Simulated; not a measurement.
# Rb3F6Tl, PBE: a self-consistent calculation at fixed positions

Program: an electronic-structure code (development build), plane waves with its own PAW datasets. The cell is strained, with displaced atoms. It was generated, and needn't be a real material.

## Input

Lengths are in Å, energies in eV and positions fractional. Keys for the starting density, mixing and convergence are left out.

```yaml
crystal:
  lattice:
    - [-0.001504, 6.39062, -0.000344]
    - [6.392496, -0.001504, 0.001883]
    - [3.194136, 3.194806, -4.616497]
  atoms:
    - { symbol: Rb, position: [0.50661, 0.502592, 0.998855] }
    - { symbol: F, position: [0.211798, 0.199903, 0.579116] }
    - { symbol: F, position: [0.78452, 0.789908, 0.406676] }
    - { symbol: Rb, position: [0.763054, 0.250855, 0.510053] }
    - { symbol: Rb, position: [0.273083, 0.741097, 0.483367] }
    - { symbol: F, position: [0.027098, 0.299895, 0.982095] }
    - { symbol: F, position: [0.271553, 0.976921, 0.027095] }
    - { symbol: F, position: [0.982021, 0.701837, 0.999699] }
    - { symbol: F, position: [0.700608, 0.99376, 0.989284] }
    - { symbol: Tl, position: [0.000718, 0.99591, 0.997574] }
kpoints:
  mp_grid: { grid: [4, 4, 4], shift: [0.0, 0.0, 0.0] }
magnetization:
  spin_polarized: false
scf:
  occupations: { method: fermi_dirac }
  lower_state_search: "off"
hamiltonian:
  pseudopotentials: { kind: paw }
  xc: pbe
basis:
  ecutwfc: 420
```

## Result

- Free energy: -26097.3573 eV per cell, -2609.7357 eV per atom (its zero depends on the PAW datasets)
- Energy extrapolated to zero smearing: -26097.3573 eV per cell
- Valence electrons: 82
- k-points at the start of the run: 36
- Spin: not polarised

Electrons near each atom are the smooth valence density's integral over a sphere (radii in Å: Rb 1.40, F 0.96, Tl 1.40). The spheres may overlap, only waves up to 11 Å⁻¹ are summed, and the values aren't ionic charges.

| Atom | Electrons |
|---|---|
| Rb 1 | 7.45 |
| F 2 | 6.79 |
| F 3 | 6.81 |
| Rb 4 | 7.50 |
| Rb 5 | 7.51 |
| F 6 | 6.81 |
| F 7 | 6.86 |
| F 8 | 6.82 |
| F 9 | 6.81 |
| Tl 10 | 13.01 |

Long-wave Fourier components of the smooth valence density, as its integral over the cell times exp(-iG·r), in electrons:

| h k l | d, Å | Re | Im |
|---|---|---|---|
| 0 1 0 | 5.258 | 15.9 | 1.73 |
| 1 0 1 | 5.255 | 15.6 | 0.88 |
| 1 0 0 | 5.255 | 16.3 | -0.33 |
| 0 1 1 | 5.255 | 18.3 | 1.16 |
| 0 0 1 | 4.617 | 18.0 | -0.48 |
| 1 -1 0 | 4.521 | 10.5 | 1.08 |
| 1 1 1 | 4.519 | 7.40 | 1.42 |
| 1 -1 1 | 3.231 | 4.49 | -1.32 |
| 1 1 0 | 3.230 | 4.05 | -1.54 |
| 1 -1 -1 | 3.229 | 7.61 | -1.24 |
| 1 1 2 | 3.229 | 2.92 | -2.18 |
| 0 2 1 | 3.196 | 34.0 | 3.32 |
| 2 0 1 | 3.195 | 33.8 | -2.55 |
| 0 1 -1 | 2.774 | 1.05 | 1.97 |

This state isn't known to be the ground state.
